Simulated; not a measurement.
# Sr2F2Cs2S4Br, PBE: a self-consistent calculation at fixed positions

Program: an electronic-structure code (development build), plane waves with its own PAW datasets. The cell is a crystal's, with a point defect. It was generated, and needn't be a real material.

## Input

Lengths are in Å, energies in eV and positions fractional. Keys for the starting density, mixing and convergence are left out.

```yaml
crystal:
  lattice:
    - [4.404905, -0.058732, 0.048192]
    - [-0.058732, 4.261368, -0.075573]
    - [0.163209, -0.255936, 15.51927]
  atoms:
    - { symbol: Sr, position: [0.254093, 0.242781, 0.101371] }
    - { symbol: Sr, position: [0.748479, 0.751276, 0.897484] }
    - { symbol: F, position: [0.752205, 0.250266, 0.99906] }
    - { symbol: F, position: [0.253085, 0.748089, 0.001231] }
    - { symbol: Cs, position: [0.252515, 0.252804, 0.630037] }
    - { symbol: Cs, position: [0.750463, 0.752751, 0.370238] }
    - { symbol: S, position: [0.251386, 0.259802, 0.377544] }
    - { symbol: S, position: [0.752729, 0.749868, 0.61984] }
    - { symbol: S, position: [0.244514, 0.24387, 0.8097] }
    - { symbol: S, position: [0.748732, 0.75777, 0.190075] }
    - { symbol: Br, position: [0.929557, 0.78155, 0.065998] }
kpoints:
  mp_grid: { grid: [4, 4, 2], shift: [0.0, 0.5, 0.0] }
magnetization:
  spin_polarized: false
scf:
  occupations: { method: fermi_dirac }
  lower_state_search: "off"
hamiltonian:
  pseudopotentials: { kind: paw }
  xc: pbe
basis:
  ecutwfc: 420
```

## Result

- Free energy: -26439.6590 eV per cell, -2403.6054 eV per atom (its zero depends on the PAW datasets)
- Energy extrapolated to zero smearing: -26439.4433 eV per cell
- Valence electrons: 83
- k-points at the start of the run: 16
- Spin: not polarised

Electrons near each atom are the smooth valence density's integral over a sphere (radii in Å: Sr 1.40, F 0.96, Cs 1.40, S 1.32, Br 1.40). The spheres may overlap, only waves up to 11 Å⁻¹ are summed, and the values aren't ionic charges.

| Atom | Electrons |
|---|---|
| Sr 1 | 8.19 |
| Sr 2 | 7.98 |
| F 3 | 6.71 |
| F 4 | 6.86 |
| Cs 5 | 6.73 |
| Cs 6 | 6.74 |
| S 7 | 5.10 |
| S 8 | 5.08 |
| S 9 | 5.17 |
| S 10 | 5.54 |
| Br 11 | 7.38 |

Long-wave Fourier components of the smooth valence density, as its integral over the cell times exp(-iG·r), in electrons:

| h k l | d, Å | Re | Im |
|---|---|---|---|
| 0 0 1 | 15.510 | 19.5 | -2.69 |
| 0 0 2 | 7.755 | 14.2 | -4.39 |
| 0 0 3 | 5.170 | 16.4 | -4.86 |
| 1 0 0 | 4.403 | 3.95 | 1.96 |
| 1 0 1 | 4.259 | 5.82 | 0.34 |
| 0 1 0 | 4.258 | 1.23 | 4.11 |
| 1 0 -1 | 4.213 | 1.20 | 3.13 |
| 0 1 -1 | 4.142 | -2.09 | 4.12 |
| 0 1 1 | 4.072 | 4.51 | 3.10 |
| 0 0 4 | 3.877 | -13.9 | -4.54 |
| 1 0 2 | 3.863 | -4.34 | -1.14 |
| 1 0 -2 | 3.795 | 8.76 | 3.86 |
| 0 1 -2 | 3.787 | 4.81 | 3.44 |
| 0 1 2 | 3.681 | -4.18 | 1.63 |

This state isn't known to be the ground state.
